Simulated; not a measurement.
# Ga4Se4, a composed functional: a self-consistent calculation at fixed positions

Program: an electronic-structure code (development build), plane waves with its own PAW datasets. The cell matches entry 9008968 of the Crystallography Open Database, at 0.994 times its volume per atom.

## Input

Lengths are in Å, energies in eV and positions fractional. Keys for the starting density, mixing and convergence are left out.

```yaml
crystal:
  lattice:
    - [3.73457907, 0.0, 0.0]
    - [-1.86728954, 3.23424328, 0.0]
    - [0.0, 0.0, 15.88743032]
  atoms:
    - { symbol: Ga, position: [0.33333, 0.66667, 0.177] }
    - { symbol: Ga, position: [0.66666, 0.33333, 0.677] }
    - { symbol: Ga, position: [0.33333, 0.66667, 0.323] }
    - { symbol: Ga, position: [0.66667, 0.33334, 0.823] }
    - { symbol: Se, position: [0.33333, 0.66667, 0.6] }
    - { symbol: Se, position: [0.66666, 0.33333, 0.1] }
    - { symbol: Se, position: [0.33333, 0.66667, 0.9] }
    - { symbol: Se, position: [0.66667, 0.33334, 0.4] }
kpoints:
  mp_grid: { grid: [6, 6, 2], shift: [0.0, 0.0, 0.0] }
magnetization:
  spin_polarized: false
scf:
  occupations: { method: fermi_dirac }
  lower_state_search: "off"
hamiltonian:
  pseudopotentials: { kind: paw }
  xc: { exchange: r2scan, correlation: pbe }
basis:
  ecutwfc: 500
```

## Result

- Free energy: -37074.9265 eV per cell, -4634.3658 eV per atom (its zero depends on the PAW datasets)
- Energy extrapolated to zero smearing: -37074.9265 eV per cell
- Valence electrons: 116
- k-points at the start of the run: 14
- Spin: not polarised

Electrons near each atom are the smooth valence density's integral over a sphere (radii in Å: Ga 1.40, Se 1.40). The spheres may overlap, only waves up to 11 Å⁻¹ are summed, and the values aren't ionic charges.

| Atom | Electrons |
|---|---|
| Ga 1 | 12.18 |
| Ga 2 | 12.18 |
| Ga 3 | 12.18 |
| Ga 4 | 12.18 |
| Se 5 | 15.14 |
| Se 6 | 15.14 |
| Se 7 | 15.14 |
| Se 8 | 15.14 |

Long-wave Fourier components of the smooth valence density, as its integral over the cell times exp(-iG·r), in electrons:

| h k l | d, Å | Re | Im |
|---|---|---|---|
| 0 0 2 | 7.944 | -10.9 | 0.00 |
| 0 0 4 | 3.972 | -51.4 | 0.00 |
| 0 1 0 | 3.234 | -41.9 | 0.00 |
| 1 0 0 | 3.234 | -41.9 | 0.00 |
| 1 -1 0 | 3.234 | -41.9 | 0.00 |
| 0 1 1 | 3.169 | 5.97 | 0.00 |
| 0 1 -1 | 3.169 | -5.97 | 0.00 |
| 1 0 1 | 3.169 | -5.97 | 0.00 |
| 1 0 -1 | 3.169 | 5.97 | 0.00 |
| 1 -1 1 | 3.169 | 5.97 | 0.00 |
| 1 -1 -1 | 3.169 | -5.97 | 0.00 |
| 0 1 2 | 2.995 | 4.45 | 0.00 |
| 0 1 -2 | 2.995 | 4.45 | 0.00 |
| 1 0 2 | 2.995 | 4.45 | 0.00 |

This state isn't known to be the ground state.
